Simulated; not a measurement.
# Na2P4CuAg, a composed functional +U: a self-consistent calculation at fixed positions

Program: an electronic-structure code (development build), plane waves with its own PAW datasets. The cell is a crystal's, with a point defect. It was generated, and needn't be a real material.

## Input

Lengths are in Å, energies in eV and positions fractional. Keys for the starting density, mixing and convergence are left out.

```yaml
crystal:
  lattice:
    - [0.005994, 3.765141, 0.035769]
    - [3.719795, 0.005994, 0.084257]
    - [1.649663, 1.795044, -9.335672]
  atoms:
    - { symbol: Na, position: [0.118306, 0.123593, 0.755953] }
    - { symbol: Na, position: [0.87764, 0.917986, 0.225639] }
    - { symbol: P, position: [0.349023, 0.345938, 0.297682] }
    - { symbol: P, position: [0.660949, 0.655144, 0.683832] }
    - { symbol: Cu, position: [0.761449, 0.240635, 0.498453], spin: 1.0 }
    - { symbol: Ag, position: [0.243075, 0.740885, 0.488359] }
    - { symbol: P, position: [0.488764, 0.993229, 0.002645] }
    - { symbol: P, position: [0.996542, 0.515582, 0.997854] }
kpoints:
  mp_grid: { grid: [5, 5, 2], shift: [0.5, 0.5, 0.0] }
magnetization:
  spin_polarized: true
scf:
  occupations: { method: gaussian, width: 0.014 }
hamiltonian:
  pseudopotentials: { kind: paw }
  xc:
    exchange: { pbe: { weight: 1.0, kappa: 0.598, mu: 0.2476 } }
    correlation: pbe
  hubbard:
    sites: [{ species: Cu, l: d, u_eff: 2.75 }]
    projectors: all-electron-ortho-atomic
basis:
  ecutwfc: 420
```

## Result

- Free energy: -20244.4078 eV per cell, -2530.5510 eV per atom (its zero depends on the PAW datasets)
- Energy extrapolated to zero smearing: -20244.4075 eV per cell
- Valence electrons: 76
- k-points at the start of the run: 26
- Spin: collinear, with every site's spin moment under 0.01 μB

Electrons near each atom are the smooth valence density's integral over a sphere (radii in Å: Na 1.40, P 1.39, Cu 1.40, Ag 1.40). The spheres may overlap, only waves up to 11 Å⁻¹ are summed, and the values aren't ionic charges.

| Atom | Electrons |
|---|---|
| Na 1 | 8.53 |
| Na 2 | 8.59 |
| P 3 | 4.35 |
| P 4 | 4.37 |
| Cu 5 | 18.64 |
| Ag 6 | 18.30 |
| P 7 | 4.21 |
| P 8 | 4.22 |

Eigenvalues of the Hubbard occupation matrices (spin up; spin down):

- Cu 5 3d: 0.97 0.97 0.98 0.98 0.99; 0.97 0.97 0.98 0.98 0.99

Long-wave Fourier components of the smooth valence density, as its integral over the cell times exp(-iG·r), in electrons:

| h k l | d, Å | Re | Im |
|---|---|---|---|
| 0 0 1 | 9.387 | -29.0 | -1.60 |
| 0 0 2 | 4.694 | 18.9 | 0.28 |
| 1 0 0 | 3.705 | 9.41 | 1.58 |
| 0 1 0 | 3.678 | 8.64 | -2.64 |
| 1 0 1 | 3.678 | 5.18 | -0.95 |
| 0 1 1 | 3.615 | 7.53 | 1.03 |
| 0 1 -1 | 3.261 | -3.99 | 3.24 |
| 1 0 -1 | 3.253 | -5.26 | -1.88 |
| 1 0 2 | 3.199 | -0.80 | 1.36 |
| 0 1 2 | 3.134 | -6.87 | -1.38 |
| 0 0 3 | 3.129 | -24.3 | -3.34 |
| 0 1 -2 | 2.704 | -9.73 | 0.83 |
| 1 0 -2 | 2.684 | -10.8 | 3.27 |
| 1 1 1 | 2.648 | -12.4 | -2.65 |

This state isn't known to be the ground state.
